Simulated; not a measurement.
# Tb2V2O8, r2SCAN +U: a self-consistent calculation at fixed positions

Program: an electronic-structure code (development build), plane waves with its own PAW datasets. The cell is a known structure type with other elements put in, then strained and with its atoms displaced. It was generated, and needn't be a real material.

## Input

Lengths are in Å, energies in eV and positions fractional. Keys for the starting density, mixing and convergence are left out.

```yaml
crystal:
  lattice:
    - [-0.087496, 5.116962, -0.01359]
    - [5.172359, -0.087496, -0.082034]
    - [2.633788, 2.529868, -5.794977]
  symmetry: { detect: false, time_reversal: true }
  atoms:
    - { symbol: Tb, position: [0.877692, 0.63603, 0.742753] }
    - { symbol: Tb, position: [0.11418, 0.371473, 0.249547] }
    - { symbol: V, position: [0.377467, 0.124957, 0.755033] }
    - { symbol: V, position: [0.626652, 0.871316, 0.257851] }
    - { symbol: O, position: [0.711682, 0.335066, 0.594969] }
    - { symbol: O, position: [0.853172, 0.70431, 0.084533] }
    - { symbol: O, position: [0.198411, 0.06871, 0.586335] }
    - { symbol: O, position: [0.564783, 0.198249, 0.095305] }
    - { symbol: O, position: [0.289237, 0.657249, 0.406574] }
    - { symbol: O, position: [0.143777, 0.309817, 0.911248] }
    - { symbol: O, position: [0.805662, 0.945142, 0.404341] }
    - { symbol: O, position: [0.437295, 0.795888, 0.909794] }
kpoints:
  mp_grid: { grid: [4, 4, 3], shift: [0.5, 0.0, 0.5] }
magnetization:
  spin_polarized: false
scf:
  occupations: { method: methfessel_paxton, width: 0.0577 }
hamiltonian:
  pseudopotentials: { kind: paw }
  xc: r2scan
  hubbard:
    projectors: atomic
    sites:
      - { species: Tb, l: f, u_eff: 3.0 }
      - { species: V, l: d, u_eff: 6.29 }
      - { species: O, l: p, u_eff: 4.72 }
basis:
  ecutwfc: 500
```

## Result

- Free energy: -30276.5506 eV per cell, -2523.0459 eV per atom (its zero depends on the PAW datasets)
- Energy extrapolated to zero smearing: -30276.5506 eV per cell
- Valence electrons: 112
- k-points at the start of the run: 24
- Spin: not polarised

Electrons near each atom are the smooth valence density's integral over a sphere (radii in Å: Tb 1.40, V 1.40, O 0.95). The spheres may overlap, only waves up to 11 Å⁻¹ are summed, and the values aren't ionic charges.

| Atom | Electrons |
|---|---|
| Tb 1 | 16.52 |
| Tb 2 | 16.54 |
| V 3 | 13.88 |
| V 4 | 14.11 |
| O 5 | 5.83 |
| O 6 | 5.75 |
| O 7 | 5.78 |
| O 8 | 5.78 |
| O 9 | 5.81 |
| O 10 | 5.75 |
| O 11 | 5.85 |
| O 12 | 5.80 |

Eigenvalues of the Hubbard occupation matrices (for one spin):

- Tb 1 4f: 0.01 0.01 0.02 1.00 1.00 1.00 1.00
- Tb 2 4f: 0.01 0.01 0.02 1.00 1.00 1.00 1.00
- V 3 3d: 0.29 0.35 0.47 0.49 0.53
- V 4 3d: 0.30 0.36 0.48 0.48 0.53
- O 5 2p: 0.87 0.93 0.93
- O 6 2p: 0.88 0.94 0.94
- O 7 2p: 0.87 0.93 0.94
- O 8 2p: 0.87 0.93 0.93
- O 9 2p: 0.87 0.93 0.93
- O 10 2p: 0.87 0.94 0.94
- O 11 2p: 0.88 0.93 0.94
- O 12 2p: 0.87 0.92 0.93

Long-wave Fourier components of the smooth valence density, as its integral over the cell times exp(-iG·r), in electrons:

| h k l | d, Å | Re | Im |
|---|---|---|---|
| 0 0 1 | 5.745 | -0.60 | -0.28 |
| 0 1 1 | 4.771 | -3.94 | -0.21 |
| 1 0 1 | 4.683 | -2.93 | -1.27 |
| 1 0 0 | 4.662 | 4.93 | 0.80 |
| 0 1 0 | 4.658 | -1.54 | 0.26 |
| 1 -1 0 | 3.699 | -1.08 | 0.89 |
| 1 1 1 | 3.575 | -2.34 | -0.18 |
| 1 -1 -1 | 3.136 | -40.1 | -0.54 |
| 0 1 2 | 3.125 | -4.51 | 1.07 |
| 1 -1 1 | 3.084 | 38.6 | 0.69 |
| 1 0 2 | 3.075 | 4.74 | -2.36 |
| 1 1 2 | 3.072 | 38.8 | -0.31 |
| 1 0 -1 | 3.057 | -4.44 | -0.05 |
| 0 1 -1 | 3.031 | -3.49 | -0.13 |

This state isn't known to be the ground state.
